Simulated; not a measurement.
# K2CdF2O6, a composed functional: a self-consistent calculation at fixed positions

Program: an electronic-structure code (development build), plane waves with its own PAW datasets. The cell is a known structure type with other elements put in, at an estimated volume. It was generated, and needn't be a real material.

## Input

Lengths are in Å, energies in eV and positions fractional. Keys for the starting density, mixing and convergence are left out.

```yaml
crystal:
  lattice:
    - [5.384362, 0.0, 0.0]
    - [-2.692181, 4.662994, 0.0]
    - [0.0, -3.10866, 5.969058]
  atoms:
    - { symbol: K, position: [0.80396, 0.60782, 0.41178] }
    - { symbol: K, position: [0.19604, 0.39218, 0.58822] }
    - { symbol: Cd, position: [0.0, 0.0, 0.0] }
    - { symbol: F, position: [0.624, 0.2479, 0.8719] }
    - { symbol: F, position: [0.376, 0.7521, 0.1281] }
    - { symbol: O, position: [0.74196, 0.01822, 0.76018] }
    - { symbol: O, position: [0.74196, 0.48392, 0.76018] }
    - { symbol: O, position: [0.27626, 0.01822, 0.76018] }
    - { symbol: O, position: [0.25804, 0.98178, 0.23982] }
    - { symbol: O, position: [0.72374, 0.98178, 0.23982] }
    - { symbol: O, position: [0.25804, 0.51608, 0.23982] }
kpoints:
  mp_grid: { grid: [4, 4, 3], shift: [0.0, 0.5, 0.5] }
magnetization:
  spin_polarized: false
scf:
  occupations: { method: fermi_dirac }
  lower_state_search: "off"
hamiltonian:
  pseudopotentials: { kind: paw }
  xc: { exchange: r2scan, correlation: pbesol }
basis:
  ecutwfc: 500
```

## Result

- Free energy: -16384.3496 eV per cell, -1489.4863 eV per atom (its zero depends on the PAW datasets)
- Energy extrapolated to zero smearing: -16384.2774 eV per cell
- Valence electrons: 88
- k-points at the start of the run: 24
- Spin: not polarised

Electrons near each atom are the smooth valence density's integral over a sphere (radii in Å: K 1.40, Cd 1.40, F 0.96, O 0.95). The spheres may overlap, only waves up to 11 Å⁻¹ are summed, and the values aren't ionic charges.

| Atom | Electrons |
|---|---|
| K 1 | 7.88 |
| K 2 | 7.88 |
| Cd 3 | 18.96 |
| F 4 | 6.64 |
| F 5 | 6.64 |
| O 6 | 5.48 |
| O 7 | 5.48 |
| O 8 | 5.48 |
| O 9 | 5.48 |
| O 10 | 5.48 |
| O 11 | 5.48 |

Long-wave Fourier components of the smooth valence density, as its integral over the cell times exp(-iG·r), in electrons:

| h k l | d, Å | Re | Im |
|---|---|---|---|
| 0 0 1 | 5.969 | 16.0 | 0.00 |
| 1 -1 0 | 4.513 | 9.41 | 0.00 |
| 0 1 -1 | 4.513 | 9.43 | 0.00 |
| 1 0 0 | 4.513 | 9.43 | 0.00 |
| 0 1 0 | 4.136 | 16.3 | 0.00 |
| 1 0 -1 | 4.136 | 16.3 | 0.00 |
| 1 -1 1 | 4.136 | 16.3 | 0.00 |
| 1 -1 -1 | 3.229 | -3.27 | 0.00 |
| 0 1 -2 | 3.229 | -3.28 | 0.00 |
| 1 0 1 | 3.229 | -3.28 | 0.00 |
| 0 0 2 | 2.985 | -8.33 | 0.00 |
| 0 1 1 | 2.840 | 33.0 | 0.00 |
| 1 0 -2 | 2.840 | 33.0 | 0.00 |
| 1 -1 2 | 2.840 | 32.9 | 0.00 |

This state isn't known to be the ground state.
